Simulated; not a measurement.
# Na2F2Hg, r2SCAN: a self-consistent calculation at fixed positions

Program: an electronic-structure code (development build), plane waves with its own PAW datasets. The cell is disordered. It was generated, and needn't be a real material.

## Input

Lengths are in Å, energies in eV and positions fractional. Keys for the starting density, mixing and convergence are left out.

```yaml
crystal:
  lattice:
    - [4.821714, -0.78847, -0.628089]
    - [0.65135, 3.93823, 0.300422]
    - [-0.251211, 0.862151, 4.418107]
  atoms:
    - { symbol: Na, position: [0.088237, 0.101008, 0.334219] }
    - { symbol: Na, position: [0.626714, 0.61116, 0.47337] }
    - { symbol: F, position: [0.336802, 0.588268, 0.962335] }
    - { symbol: F, position: [0.000704, 0.890029, 0.873802] }
    - { symbol: Hg, position: [0.453396, 0.102252, 0.91396] }
kpoints:
  mp_grid: { grid: [4, 5, 4], shift: [0.5, 0.0, 0.0] }
magnetization:
  spin_polarized: false
scf:
  occupations: { method: fermi_dirac }
  lower_state_search: "off"
hamiltonian:
  pseudopotentials: { kind: paw }
  xc: r2scan
basis:
  ecutwfc: 500
```

## Result

- Free energy: -18423.7684 eV per cell, -3684.7537 eV per atom (its zero depends on the PAW datasets)
- Energy extrapolated to zero smearing: -18423.7475 eV per cell
- Valence electrons: 52
- k-points at the start of the run: 40
- Spin: not polarised

Electrons near each atom are the smooth valence density's integral over a sphere (radii in Å: Na 1.40, F 0.96, Hg 1.40). The spheres may overlap, only waves up to 11 Å⁻¹ are summed, and the values aren't ionic charges.

| Atom | Electrons |
|---|---|
| Na 1 | 8.28 |
| Na 2 | 8.32 |
| F 3 | 6.79 |
| F 4 | 6.71 |
| Hg 5 | 18.80 |

Long-wave Fourier components of the smooth valence density, as its integral over the cell times exp(-iG·r), in electrons:

| h k l | d, Å | Re | Im |
|---|---|---|---|
| 1 0 0 | 4.811 | -11.5 | -8.70 |
| 0 0 1 | 4.260 | 12.9 | 6.47 |
| 0 1 0 | 3.869 | 11.9 | -1.51 |
| 1 0 -1 | 3.596 | -9.42 | -3.69 |
| 0 1 1 | 3.319 | 8.04 | 0.03 |
| 1 1 0 | 3.088 | 0.34 | -2.29 |
| 1 -1 0 | 2.947 | 10.0 | -8.09 |
| 1 -1 -1 | 2.909 | -19.7 | 2.32 |
| 1 0 1 | 2.895 | -6.48 | -17.1 |
| 1 1 1 | 2.583 | -14.1 | 13.2 |
| 0 1 -1 | 2.556 | 10.1 | -5.48 |
| 1 1 -1 | 2.424 | 7.32 | 19.3 |
| 2 0 0 | 2.405 | 13.6 | -1.73 |
| 2 0 -1 | 2.319 | 16.1 | 12.2 |

This state isn't known to be the ground state.
